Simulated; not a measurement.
# HoCe5C3B2Br3, PBE: a self-consistent calculation at fixed positions

Program: an electronic-structure code (development build), plane waves with its own PAW datasets. The cell is a crystal's, with a point defect. It was generated, and needn't be a real material.

## Input

Lengths are in Å, energies in eV and positions fractional. Keys for the starting density, mixing and convergence are left out.

```yaml
crystal:
  lattice:
    - [8.763578, -0.06334, -0.07604]
    - [-0.028195, 3.908712, -0.049015]
    - [-4.072974, -0.092007, 9.478333]
  atoms:
    - { symbol: Ho, position: [0.352354, 0.48004, 0.201572] }
    - { symbol: Ce, position: [0.623547, 0.482414, 0.797917] }
    - { symbol: Ce, position: [0.287132, 0.955657, 0.481159] }
    - { symbol: Ce, position: [0.709855, 0.979665, 0.511394] }
    - { symbol: C, position: [0.515289, 0.47264, 0.496134] }
    - { symbol: B, position: [0.071832, 0.004349, 0.052525] }
    - { symbol: B, position: [0.921887, 0.972409, 0.932593] }
    - { symbol: Br, position: [0.673294, 0.992846, 0.180279] }
    - { symbol: Br, position: [0.333646, 0.005587, 0.804697] }
    - { symbol: Br, position: [0.010555, 0.540086, 0.507073] }
    - { symbol: Ce, position: [0.944754, 0.515937, 0.178255] }
    - { symbol: Ce, position: [0.060275, 0.496425, 0.851419] }
    - { symbol: C, position: [0.177349, 0.982243, 0.233307] }
    - { symbol: C, position: [0.824088, 0.959985, 0.766921] }
kpoints:
  mp_grid: { grid: [3, 5, 2], shift: [0.0, 0.5, 0.0] }
magnetization:
  spin_polarized: false
scf:
  occupations: { method: fermi_dirac }
  lower_state_search: "off"
hamiltonian:
  pseudopotentials: { kind: paw }
  xc: pbe
basis:
  ecutwfc: 420
```

## Result

- Free energy: -53618.5134 eV per cell, -3829.8938 eV per atom (its zero depends on the PAW datasets)
- Energy extrapolated to zero smearing: -53617.6205 eV per cell
- Valence electrons: 120
- k-points at the start of the run: 16
- Spin: not polarised

Electrons near each atom are the smooth valence density's integral over a sphere (radii in Å: Ho 1.40, Ce 1.40, C 1.06, B 1.15, Br 1.40). The spheres may overlap, only waves up to 11 Å⁻¹ are summed, and the values aren't ionic charges.

| Atom | Electrons |
|---|---|
| Ho 1 | 18.94 |
| Ce 2 | 9.30 |
| Ce 3 | 9.39 |
| Ce 4 | 9.37 |
| C 5 | 3.49 |
| B 6 | 3.37 |
| B 7 | 3.59 |
| Br 8 | 6.10 |
| Br 9 | 6.12 |
| Br 10 | 6.13 |
| Ce 11 | 9.35 |
| Ce 12 | 9.39 |
| C 13 | 3.73 |
| C 14 | 3.81 |

Long-wave Fourier components of the smooth valence density, as its integral over the cell times exp(-iG·r), in electrons:

| h k l | d, Å | Re | Im |
|---|---|---|---|
| 0 0 1 | 9.440 | -0.58 | -9.56 |
| 1 0 0 | 8.020 | -0.02 | -8.54 |
| 1 0 -1 | 7.876 | 24.7 | -6.08 |
| 1 0 1 | 5.170 | -6.23 | 1.23 |
| 1 0 -2 | 5.055 | 7.13 | 2.81 |
| 0 0 2 | 4.720 | -14.1 | -3.88 |
| 2 0 -1 | 4.380 | -7.94 | -1.65 |
| 2 0 0 | 4.010 | -4.90 | 7.16 |
| 2 0 -2 | 3.938 | -7.35 | -13.6 |
| 0 1 0 | 3.907 | -11.2 | 2.42 |
| 0 1 -1 | 3.643 | -10.1 | -12.3 |
| 0 1 1 | 3.578 | -11.3 | 6.07 |
| 1 -1 0 | 3.546 | 1.76 | 4.61 |
| 1 -1 -1 | 3.503 | -5.21 | 8.07 |

This state isn't known to be the ground state.
